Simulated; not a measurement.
# Sn2Al2Sr3, a composed functional: a self-consistent calculation at fixed positions

Program: an electronic-structure code (development build), plane waves with its own PAW datasets. The cell is strained, with displaced atoms. It was generated, and needn't be a real material.

## Input

Lengths are in Å, energies in eV and positions fractional. Keys for the starting density, mixing and convergence are left out.

```yaml
crystal:
  lattice:
    - [-0.071049, -0.027187, 4.783089]
    - [4.484762, 0.019155, -0.064165]
    - [2.320365, 9.756336, -2.478053]
  atoms:
    - { symbol: Sn, position: [0.348677, 0.607337, 0.693419] }
    - { symbol: Sn, position: [0.586426, 0.346427, 0.281848] }
    - { symbol: Al, position: [0.41929, 0.986736, 0.850044] }
    - { symbol: Al, position: [0.568604, 0.039775, 0.144498] }
    - { symbol: Sr, position: [0.011281, 0.505604, 0.030922] }
    - { symbol: Sr, position: [0.146993, 0.767936, 0.369162] }
    - { symbol: Sr, position: [0.850088, 0.177331, 0.631623] }
kpoints:
  mp_grid: { grid: [4, 4, 2], shift: [0.0, 0.5, 0.5] }
magnetization:
  spin_polarized: false
scf:
  occupations: { method: fermi_dirac }
  lower_state_search: "off"
hamiltonian:
  pseudopotentials: { kind: paw }
  xc: { exchange: rpw86, correlation: lyp }
basis:
  ecutwfc: 420
```

## Result

- Free energy: -23981.2490 eV per cell, -3425.8927 eV per atom (its zero depends on the PAW datasets)
- Energy extrapolated to zero smearing: -23981.1935 eV per cell
- Valence electrons: 64
- k-points at the start of the run: 16
- Spin: not polarised

Electrons near each atom are the smooth valence density's integral over a sphere (radii in Å: Sn 1.40, Al 1.40, Sr 1.40). The spheres may overlap, only waves up to 11 Å⁻¹ are summed, and the values aren't ionic charges.

| Atom | Electrons |
|---|---|
| Sn 1 | 12.50 |
| Sn 2 | 12.66 |
| Al 3 | 2.05 |
| Al 4 | 2.38 |
| Sr 5 | 8.05 |
| Sr 6 | 8.11 |
| Sr 7 | 8.11 |

Long-wave Fourier components of the smooth valence density, as its integral over the cell times exp(-iG·r), in electrons:

| h k l | d, Å | Re | Im |
|---|---|---|---|
| 0 0 1 | 9.732 | -7.47 | -2.22 |
| 0 0 2 | 4.866 | -14.4 | -5.69 |
| 1 0 -1 | 4.655 | -3.34 | -0.46 |
| 1 0 0 | 4.631 | -3.60 | -3.76 |
| 0 1 1 | 4.377 | -9.05 | 0.08 |
| 0 1 0 | 4.361 | -14.3 | -1.48 |
| 1 0 -2 | 3.870 | 14.6 | 2.67 |
| 1 0 1 | 3.829 | 9.86 | 3.07 |
| 0 1 2 | 3.703 | 0.76 | 6.12 |
| 0 1 -1 | 3.674 | 3.21 | -1.68 |
| 1 -1 -1 | 3.319 | 21.0 | -2.91 |
| 0 0 3 | 3.244 | 23.6 | 0.10 |
| 1 1 0 | 3.224 | 19.6 | 8.29 |
| 1 -1 -2 | 3.155 | -21.1 | 0.36 |

This state isn't known to be the ground state.
